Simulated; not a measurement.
# O6S2Zn6N2, a composed functional: a self-consistent calculation at fixed positions

Program: an electronic-structure code (development build), plane waves with its own PAW datasets. The cell is a known structure type with other elements put in, then strained and with its atoms displaced. It was generated, and needn't be a real material.

## Input

Lengths are in Å, energies in eV and positions fractional. Keys for the starting density, mixing and convergence are left out.

```yaml
crystal:
  lattice:
    - [4.005121, 2.329494, 3.537854]
    - [-3.900939, 2.21361, 3.496247]
    - [-0.048267, -4.599459, 3.553367]
  atoms:
    - { symbol: O, position: [0.19873, 0.148996, 0.858151] }
    - { symbol: O, position: [0.860175, 0.208125, 0.133317] }
    - { symbol: O, position: [0.125111, 0.867592, 0.169643] }
    - { symbol: O, position: [0.374902, 0.638759, 0.688615] }
    - { symbol: O, position: [0.645818, 0.672553, 0.347733] }
    - { symbol: O, position: [0.675886, 0.345612, 0.648841] }
    - { symbol: S, position: [0.002774, 0.00443, 0.001165] }
    - { symbol: S, position: [0.495336, 0.493685, 0.499485] }
    - { symbol: Zn, position: [0.979705, 0.830238, 0.509378] }
    - { symbol: Zn, position: [0.505156, 0.973225, 0.841551] }
    - { symbol: Zn, position: [0.834686, 0.527198, 0.977834] }
    - { symbol: Zn, position: [0.025327, 0.328648, 0.464165] }
    - { symbol: Zn, position: [0.331854, 0.481713, 0.003531] }
    - { symbol: Zn, position: [0.498032, 0.024996, 0.340468] }
    - { symbol: "N", position: [0.855559, 0.828331, 0.827573] }
    - { symbol: "N", position: [0.343724, 0.336511, 0.35262] }
kpoints:
  mp_grid: { grid: [3, 3, 3], shift: [0.5, 0.0, 0.5] }
magnetization:
  spin_polarized: false
scf:
  occupations: { method: gaussian, width: 0.2372 }
  lower_state_search: "off"
hamiltonian:
  pseudopotentials: { kind: paw }
  xc: { exchange: pbe, correlation: pbe }
basis:
  ecutwfc: 420
```

## Result

- Free energy: -25877.3691 eV per cell, -1617.3356 eV per atom (its zero depends on the PAW datasets)
- Energy extrapolated to zero smearing: -25877.2749 eV per cell
- Valence electrons: 130
- k-points at the start of the run: 14
- Spin: not polarised

Electrons near each atom are the smooth valence density's integral over a sphere (radii in Å: O 0.95, S 1.32, Zn 1.40, N 1.02). The spheres may overlap, only waves up to 11 Å⁻¹ are summed, and the values aren't ionic charges.

| Atom | Electrons |
|---|---|
| O 1 | 5.80 |
| O 2 | 5.79 |
| O 3 | 6.05 |
| O 4 | 5.88 |
| O 5 | 5.80 |
| O 6 | 5.80 |
| S 7 | 8.62 |
| S 8 | 8.56 |
| Zn 9 | 11.34 |
| Zn 10 | 11.25 |
| Zn 11 | 11.54 |
| Zn 12 | 11.31 |
| Zn 13 | 11.28 |
| Zn 14 | 11.32 |
| N 15 | 4.99 |
| N 16 | 5.16 |

Long-wave Fourier components of the smooth valence density, as its integral over the cell times exp(-iG·r), in electrons:

| h k l | d, Å | Re | Im |
|---|---|---|---|
| 1 0 0 | 5.814 | -0.36 | -0.10 |
| 0 0 1 | 5.791 | 0.86 | 0.20 |
| 0 1 0 | 5.663 | -0.97 | -0.66 |
| 0 1 1 | 4.200 | -6.14 | -1.15 |
| 1 0 1 | 4.199 | -1.14 | -5.56 |
| 1 1 0 | 4.171 | -5.55 | -1.27 |
| 1 0 -1 | 4.013 | 1.07 | 1.65 |
| 1 -1 0 | 3.952 | 4.41 | -1.43 |
| 0 1 -1 | 3.913 | 3.46 | 1.82 |
| 1 1 1 | 3.529 | -0.08 | -1.87 |
| 1 -1 -1 | 3.293 | -1.85 | -1.19 |
| 1 1 -1 | 3.256 | 0.02 | -3.32 |
| 1 -1 1 | 3.236 | -0.28 | -0.35 |
| 2 0 0 | 2.907 | 18.5 | 13.7 |

This state isn't known to be the ground state.
